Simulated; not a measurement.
# Ba4Ge2Ga2N2, LDA: a self-consistent calculation at fixed positions

Program: an electronic-structure code (development build), plane waves with its own PAW datasets. The cell is strained, with displaced atoms. It was generated, and needn't be a real material.

## Input

Lengths are in Å, energies in eV and positions fractional. Keys for the starting density, mixing and convergence are left out.

```yaml
crystal:
  lattice:
    - [7.39561, -0.177512, 0.051992]
    - [-0.103093, 4.130501, 0.012111]
    - [-3.010062, 0.099119, 8.851574]
  atoms:
    - { symbol: Ba, position: [0.785006, 0.1954, 0.027406] }
    - { symbol: Ba, position: [0.193527, 0.781995, 0.972636] }
    - { symbol: Ba, position: [0.803192, 0.293054, 0.618339] }
    - { symbol: Ba, position: [0.223854, 0.780494, 0.37373] }
    - { symbol: Ge, position: [0.341165, 0.25241, 0.715136] }
    - { symbol: Ge, position: [0.658051, 0.758063, 0.292741] }
    - { symbol: Ga, position: [0.444138, 0.274947, 0.246361] }
    - { symbol: Ga, position: [0.521207, 0.744764, 0.733605] }
    - { symbol: "N", position: [0.203065, 0.209952, 0.185762] }
    - { symbol: "N", position: [0.78571, 0.770369, 0.81327] }
kpoints:
  mp_grid: { grid: [3, 4, 2], shift: [0.0, 0.5, 0.0] }
magnetization:
  spin_polarized: false
scf:
  occupations: { method: fermi_dirac }
  lower_state_search: "off"
hamiltonian:
  pseudopotentials: { kind: paw }
  xc: lda
basis:
  ecutwfc: 420
```

## Result

- Free energy: -39717.2386 eV per cell, -3971.7239 eV per atom (its zero depends on the PAW datasets)
- Energy extrapolated to zero smearing: -39717.2193 eV per cell
- Valence electrons: 104
- k-points at the start of the run: 12
- Spin: not polarised

Electrons near each atom are the smooth valence density's integral over a sphere (radii in Å: Ba 1.40, Ge 1.40, Ga 1.40, N 1.02). The spheres may overlap, only waves up to 11 Å⁻¹ are summed, and the values aren't ionic charges.

| Atom | Electrons |
|---|---|
| Ba 1 | 7.40 |
| Ba 2 | 7.40 |
| Ba 3 | 7.39 |
| Ba 4 | 7.45 |
| Ge 5 | 12.96 |
| Ge 6 | 12.89 |
| Ga 7 | 12.86 |
| Ga 8 | 12.53 |
| N 9 | 4.93 |
| N 10 | 4.74 |

Long-wave Fourier components of the smooth valence density, as its integral over the cell times exp(-iG·r), in electrons:

| h k l | d, Å | Re | Im |
|---|---|---|---|
| 0 0 1 | 8.872 | 0.93 | -0.20 |
| 1 0 0 | 7.013 | -26.6 | -2.50 |
| 1 0 -1 | 6.606 | 7.80 | -0.58 |
| 1 0 1 | 4.814 | 6.13 | -0.46 |
| 0 0 2 | 4.436 | -36.7 | -1.67 |
| 1 0 -2 | 4.432 | 33.6 | 2.30 |
| 0 1 0 | 4.127 | 2.53 | 0.52 |
| 0 1 1 | 3.751 | 2.16 | -3.06 |
| 0 1 -1 | 3.733 | 4.57 | 0.02 |
| 2 0 -1 | 3.681 | 12.9 | -3.72 |
| 1 -1 0 | 3.628 | 15.5 | 0.25 |
| 1 -1 -1 | 3.576 | 4.21 | 1.87 |
| 2 0 0 | 3.507 | -13.6 | 3.54 |
| 1 1 0 | 3.490 | -11.0 | -1.71 |

This state isn't known to be the ground state.
